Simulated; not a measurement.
# BaS2, revPBE with spin-orbit coupling: a self-consistent calculation at fixed positions

Program: an electronic-structure code (development build), plane waves with its own PAW datasets. The cell is a known structure type with other elements put in, then strained and with its atoms displaced. It was generated, and needn't be a real material.

## Input

Lengths are in Å, energies in eV and positions fractional. Keys for the starting density, mixing and convergence are left out.

```yaml
crystal:
  lattice:
    - [-0.016961, 3.350883, 3.351726]
    - [3.341316, -0.015053, 3.349818]
    - [3.336165, 3.343823, -0.009902]
  atoms:
    - { symbol: Ba, position: [0.020998, 0.007597, 0.988578] }
    - { symbol: S, position: [0.226989, 0.203695, 0.258374] }
    - { symbol: S, position: [0.681855, 0.759871, 0.790598] }
kpoints:
  mp_grid: { grid: [5, 5, 5], shift: [0.5, 0.5, 0.0] }
magnetization:
  noncollinear: true
  spin_orbit: true
scf:
  occupations: { method: fermi_dirac, width: 0.0364 }
hamiltonian:
  pseudopotentials: { kind: paw_fr }
  xc: revpbe
basis:
  ecutwfc: 420
```

## Result

- Free energy: -7770.8554 eV per cell, -2590.2851 eV per atom (its zero depends on the PAW datasets)
- Energy extrapolated to zero smearing: -7770.8449 eV per cell
- Valence electrons: 22
- k-points at the start of the run: 63
- Spin: spinor wavefunctions, with every site's spin moment under 0.01 μB

Electrons near each atom are the smooth valence density's integral over a sphere (radii in Å: Ba 1.40, S 1.32). The spheres may overlap, only waves up to 11 Å⁻¹ are summed, and the values aren't ionic charges.

| Atom | Electrons |
|---|---|
| Ba 1 | 7.62 |
| S 2 | 5.23 |
| S 3 | 5.23 |

Long-wave Fourier components of the smooth valence density, as its integral over the cell times exp(-iG·r), in electrons:

| h k l | d, Å | Re | Im |
|---|---|---|---|
| 1 0 0 | 3.881 | 4.04 | -0.98 |
| 0 1 0 | 3.878 | 6.39 | -0.10 |
| 0 0 1 | 3.870 | 5.82 | 0.26 |
| 1 1 1 | 3.855 | 4.05 | -0.80 |
| 1 1 0 | 3.356 | -1.61 | -3.20 |
| 1 0 1 | 3.355 | -1.99 | -1.08 |
| 0 1 1 | 3.347 | -1.84 | 0.34 |
| 1 -1 0 | 2.377 | 4.83 | 0.34 |
| 0 1 -1 | 2.375 | 4.86 | 0.56 |
| 1 0 -1 | 2.374 | 4.61 | 0.90 |
| 2 1 1 | 2.370 | 4.48 | 1.15 |
| 1 2 1 | 2.366 | 4.60 | 0.73 |
| 1 1 2 | 2.362 | 4.83 | 0.20 |
| 1 -1 1 | 2.027 | 0.66 | -0.06 |

This state isn't known to be the ground state.
